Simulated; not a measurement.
# P2Ba2, HSE06 with spin-orbit coupling: a self-consistent calculation at fixed positions

Program: an electronic-structure code (development build), plane waves with its own PAW datasets. The cell is a known structure type with other elements put in, at an estimated volume. It was generated, and needn't be a real material.

## Input

Lengths are in Å, energies in eV and positions fractional. Keys for the starting density, mixing and convergence are left out.

```yaml
crystal:
  lattice:
    - [4.982111, 0.0, 0.0]
    - [2.491055, -5.930533, 0.0]
    - [0.0, 0.0, -4.044254]
  atoms:
    - { symbol: P, position: [0.558, 0.884, 0.25] }
    - { symbol: P, position: [0.442, 0.116, 0.75] }
    - { symbol: Ba, position: [0.858, 0.284, 0.25] }
    - { symbol: Ba, position: [0.142, 0.716, 0.75] }
kpoints:
  mp_grid: { grid: [2, 2, 3], shift: [0, 0, 0] }
magnetization:
  noncollinear: true
  spin_orbit: true
scf:
  occupations: { method: gaussian, width: 0.2837 }
hamiltonian:
  pseudopotentials: { kind: paw_fr }
  xc: hse06
basis:
  ecutwfc: 420
```

## Result

The hybrid ran on the mesh above. Its free energy and density were then corrected to a 4×3×5 mesh, by adding the change that a PBE run showed between the two meshes.

- Free energy: -13420.7374 eV per cell, -3355.1844 eV per atom (its zero depends on the PAW datasets)
- Valence electrons: 30
- k-points at the start of the run: 6
- Spin: spinor wavefunctions, with every site's spin moment under 0.01 μB

Electrons near each atom are the smooth valence density's integral over a sphere (radii in Å: P 1.39, Ba 1.40). The spheres may overlap, only waves up to 11 Å⁻¹ are summed, and the values aren't ionic charges.

| Atom | Electrons |
|---|---|
| P 1 | 4.42 |
| P 2 | 4.42 |
| Ba 3 | 7.39 |
| Ba 4 | 7.39 |

Long-wave Fourier components of the smooth valence density, as its integral over the cell times exp(-iG·r), in electrons:

| h k l | d, Å | Re | Im |
|---|---|---|---|
| 0 1 0 | 5.931 | 2.86 | 0.00 |
| 1 0 0 | 4.593 | 1.31 | 0.00 |
| 1 1 0 | 4.593 | 1.32 | 0.00 |
| 0 1 1 | 3.341 | -4.94 | 0.00 |
| 0 1 -1 | 3.341 | 4.94 | 0.00 |
| 1 2 0 | 3.097 | -8.02 | 0.00 |
| 1 -1 0 | 3.097 | -8.02 | 0.00 |
| 1 0 1 | 3.035 | 6.74 | 0.00 |
| 1 0 -1 | 3.035 | -6.74 | 0.00 |
| 1 1 1 | 3.035 | -6.74 | 0.00 |
| 1 1 -1 | 3.035 | 6.74 | 0.00 |
| 0 2 0 | 2.965 | -5.96 | 0.00 |
| 2 1 0 | 2.491 | 6.17 | 0.00 |
| 1 2 1 | 2.459 | -3.56 | 0.00 |

This state isn't known to be the ground state.
